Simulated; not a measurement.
# Cd2Ti2O6, r2SCAN +U: a self-consistent calculation at fixed positions

Program: an electronic-structure code (development build), plane waves with its own PAW datasets. The cell matches entry 1010902 of the Crystallography Open Database, at 1.002 times its volume per atom.

## Input

Lengths are in Å, energies in eV and positions fractional. Keys for the starting density, mixing and convergence are left out.

```yaml
crystal:
  lattice:
    - [3.75281789, 3.75281789, 0.0]
    - [0.0, 3.75281789, 3.75281789]
    - [3.75281789, 0.0, 3.75281789]
  atoms:
    - { symbol: Cd, position: [0.0, 0.0, 0.0] }
    - { symbol: Cd, position: [0.5, 0.5, 0.5] }
    - { symbol: Ti, position: [0.25, 0.25, 0.25] }
    - { symbol: Ti, position: [0.75, 0.75, 0.75] }
    - { symbol: O, position: [0.25, 0.75, 0.75] }
    - { symbol: O, position: [0.75, 0.25, 0.25] }
    - { symbol: O, position: [0.25, 0.75, 0.25] }
    - { symbol: O, position: [0.75, 0.25, 0.75] }
    - { symbol: O, position: [0.25, 0.25, 0.75] }
    - { symbol: O, position: [0.75, 0.75, 0.25] }
kpoints:
  mp_grid: { grid: [4, 4, 4], shift: [0.0, 0.0, 0.0] }
magnetization:
  spin_polarized: true
scf:
  occupations: { method: fermi_dirac }
hamiltonian:
  pseudopotentials: { kind: paw }
  xc: r2scan
  hubbard:
    projectors: all-electron-ortho-atomic
    sites: [{ species: Ti, l: d, u_eff: 3.61 }]
basis:
  ecutwfc: 500
```

## Result

- Free energy: -24940.1794 eV per cell, -2494.0179 eV per atom (its zero depends on the PAW datasets)
- Energy extrapolated to zero smearing: -24940.0910 eV per cell
- Valence electrons: 100
- k-points at the start of the run: 36 (the crystal's symmetry wasn't imposed)
- Spin: collinear
- Total spin moment of the cell: about 0.4 μB

Electrons near each atom are the smooth valence density's integral over a sphere (radii in Å: Cd 1.40, Ti 1.40, O 0.95). The spheres may overlap, only waves up to 11 Å⁻¹ are summed, and the values aren't ionic charges. The spin moments are the program's own, from other spheres that don't overlap.

| Atom | Electrons | Spin moment, μB |
|---|---|---|
| Cd 1 | 20.78 | 0.06 |
| Cd 2 | 20.78 | 0.06 |
| Ti 3 | 10.30 | -1.63 |
| Ti 4 | 10.31 | 1.63 |
| O 5 | 5.84 | 0.05 |
| O 6 | 5.84 | 0.05 |
| O 7 | 5.84 | 0.05 |
| O 8 | 5.84 | 0.05 |
| O 9 | 5.84 | 0.05 |
| O 10 | 5.84 | 0.05 |

Long-wave Fourier components of the smooth valence density, as the integral over the cell of the density times exp(-iG·r), in electrons:

| h k l | d, Å | Re | Im |
|---|---|---|---|
| 1 1 0 | 3.753 | 23.5 | 0.00 |
| 0 1 1 | 3.753 | 23.5 | 0.00 |
| 1 0 1 | 3.753 | 23.5 | 0.00 |
| 0 1 -1 | 2.654 | 29.2 | 0.00 |
| 1 0 -1 | 2.654 | 29.2 | 0.00 |
| 1 2 1 | 2.654 | 29.2 | 0.00 |
| 1 -1 0 | 2.654 | 29.2 | 0.00 |
| 2 1 1 | 2.654 | 29.2 | 0.00 |
| 1 1 2 | 2.654 | 29.2 | 0.00 |
| 0 2 0 | 2.167 | -10.8 | 0.00 |
| 2 0 0 | 2.167 | -10.8 | 0.00 |
| 0 0 2 | 2.167 | -10.8 | 0.00 |
| 2 2 2 | 2.167 | -10.8 | 0.00 |
| 2 2 0 | 1.876 | 43.1 | 0.00 |

This state isn't known to be the ground state.
